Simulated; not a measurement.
# Sb4Ag2Nd2, PBE: a self-consistent calculation at fixed positions

Program: an electronic-structure code (development build), plane waves with its own PAW datasets. The cell is a known structure type with other elements put in, then strained and with its atoms displaced. It was generated, and needn't be a real material.

## Input

Lengths are in Å, energies in eV and positions fractional. Keys for the starting density, mixing and convergence are left out.

```yaml
crystal:
  lattice:
    - [4.476594, -0.066447, -0.109161]
    - [-0.066447, 4.505397, -0.115656]
    - [-0.238564, -0.252758, 10.38017]
  atoms:
    - { symbol: Sb, position: [0.731537, 0.23071, 0.493392] }
    - { symbol: Sb, position: [0.240474, 0.710267, 0.494669] }
    - { symbol: Ag, position: [0.760857, 0.21487, 0.998662] }
    - { symbol: Ag, position: [0.213637, 0.719953, 0.986349] }
    - { symbol: Nd, position: [0.230344, 0.220629, 0.234244] }
    - { symbol: Nd, position: [0.78369, 0.713518, 0.738869] }
    - { symbol: Sb, position: [0.318736, 0.33468, 0.642009] }
    - { symbol: Sb, position: [0.77378, 0.758821, 0.365218] }
kpoints:
  mp_grid: { grid: [4, 4, 2], shift: [0.0, 0.0, 0.5] }
magnetization:
  spin_polarized: false
scf:
  occupations: { method: fermi_dirac }
  lower_state_search: "off"
hamiltonian:
  pseudopotentials: { kind: paw }
  xc: pbe
basis:
  ecutwfc: 420
```

## Result

- Free energy: -55770.6895 eV per cell, -6971.3362 eV per atom (its zero depends on the PAW datasets)
- Energy extrapolated to zero smearing: -55770.0175 eV per cell
- Valence electrons: 126
- k-points at the start of the run: 16
- Spin: not polarised

Electrons near each atom are the smooth valence density's integral over a sphere (radii in Å: Sb 1.40, Ag 1.40, Nd 1.40). The spheres may overlap, only waves up to 11 Å⁻¹ are summed, and the values aren't ionic charges.

| Atom | Electrons |
|---|---|
| Sb 1 | 13.60 |
| Sb 2 | 13.70 |
| Ag 3 | 17.93 |
| Ag 4 | 17.93 |
| Nd 5 | 11.50 |
| Nd 6 | 11.63 |
| Sb 7 | 13.66 |
| Sb 8 | 13.57 |

Long-wave Fourier components of the smooth valence density, as its integral over the cell times exp(-iG·r), in electrons:

| h k l | d, Å | Re | Im |
|---|---|---|---|
| 0 0 1 | 10.361 | -9.77 | 1.12 |
| 0 0 2 | 5.181 | 32.4 | 1.56 |
| 0 1 0 | 4.500 | -6.69 | 1.32 |
| 1 0 0 | 4.471 | 4.03 | 1.10 |
| 0 1 -1 | 4.206 | 8.57 | 6.34 |
| 1 0 -1 | 4.180 | 7.35 | 1.82 |
| 0 1 1 | 4.052 | 2.31 | -11.1 |
| 1 0 1 | 4.035 | 6.55 | -5.62 |
| 0 1 -2 | 3.486 | 21.1 | -4.77 |
| 1 0 -2 | 3.469 | 18.6 | -4.37 |
| 0 0 3 | 3.454 | 24.2 | 0.31 |
| 0 1 2 | 3.314 | -19.0 | 5.16 |
| 1 0 2 | 3.307 | -14.5 | 6.60 |
| 1 -1 0 | 3.223 | -12.2 | 1.63 |

This state isn't known to be the ground state.
